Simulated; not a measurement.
# Re2B4, PBE with spin-orbit coupling: a self-consistent calculation at fixed positions

Program: an electronic-structure code (development build), plane waves with its own PAW datasets. The cell matches entry 2310090 of the Crystallography Open Database, at 1.004 times its volume per atom.

## Input

Lengths are in Å, energies in eV and positions fractional. Keys for the starting density, mixing and convergence are left out.

```yaml
crystal:
  lattice:
    - [1.451822, 2.514627, 0.0]
    - [-1.451822, 2.514627, 0.0]
    - [0.0, 0.0, 7.487399]
  atoms:
    - { symbol: Re, position: [0.3333, 0.3334, 0.25], spin: 2, spin_axis: [0.0, 0.0, 1.0] }
    - { symbol: Re, position: [0.6666, 0.6667, 0.75], spin: 2, spin_axis: [0.0, 0.0, 1.0] }
    - { symbol: B, position: [0.3333, 0.3334, 0.548] }
    - { symbol: B, position: [0.6666, 0.6667, 0.048] }
    - { symbol: B, position: [0.3333, 0.3334, 0.952] }
    - { symbol: B, position: [0.6667, 0.6667, 0.452] }
kpoints:
  mp_grid: { grid: [7, 7, 3], shift: [0.0, 0.0, 0.5] }
magnetization:
  noncollinear: true
  spin_orbit: true
scf:
  occupations: { method: fermi_dirac }
hamiltonian:
  pseudopotentials: { kind: paw_fr }
  xc: pbe
basis:
  ecutwfc: 420
```

## Result

- Free energy: -22416.1201 eV per cell, -3736.0200 eV per atom (its zero depends on the PAW datasets)
- Energy extrapolated to zero smearing: -22416.0977 eV per cell
- Valence electrons: 42
- k-points at the start of the run: 147
- Spin: spinor wavefunctions, with every site's spin moment under 0.01 μB

Electrons near each atom are the smooth valence density's integral over a sphere (radii in Å: Re 1.40, B 1.15). The spheres may overlap, only waves up to 11 Å⁻¹ are summed, and the values aren't ionic charges.

| Atom | Electrons |
|---|---|
| Re 1 | 14.18 |
| Re 2 | 14.18 |
| B 3 | 3.44 |
| B 4 | 3.44 |
| B 5 | 3.44 |
| B 6 | 3.44 |

Long-wave Fourier components of the smooth valence density, as its integral over the cell times exp(-iG·r), in electrons:

| h k l | d, Å | Re | Im |
|---|---|---|---|
| 0 0 2 | 3.744 | -14.0 | 0.00 |
| 0 1 0 | 2.515 | -8.65 | 0.00 |
| 1 0 0 | 2.515 | -8.65 | 0.00 |
| 1 1 0 | 2.515 | -8.65 | 0.00 |
| 0 1 1 | 2.384 | -9.65 | 0.00 |
| 0 1 -1 | 2.384 | 9.65 | 0.00 |
| 1 0 1 | 2.384 | -9.65 | 0.00 |
| 1 0 -1 | 2.384 | 9.65 | 0.00 |
| 1 1 1 | 2.384 | 9.66 | 0.00 |
| 1 1 -1 | 2.384 | -9.65 | 0.00 |
| 0 1 2 | 2.087 | 3.86 | 0.00 |
| 0 1 -2 | 2.087 | 3.86 | 0.00 |
| 1 0 2 | 2.087 | 3.86 | 0.00 |
| 1 0 -2 | 2.087 | 3.86 | 0.00 |

This state isn't known to be the ground state.
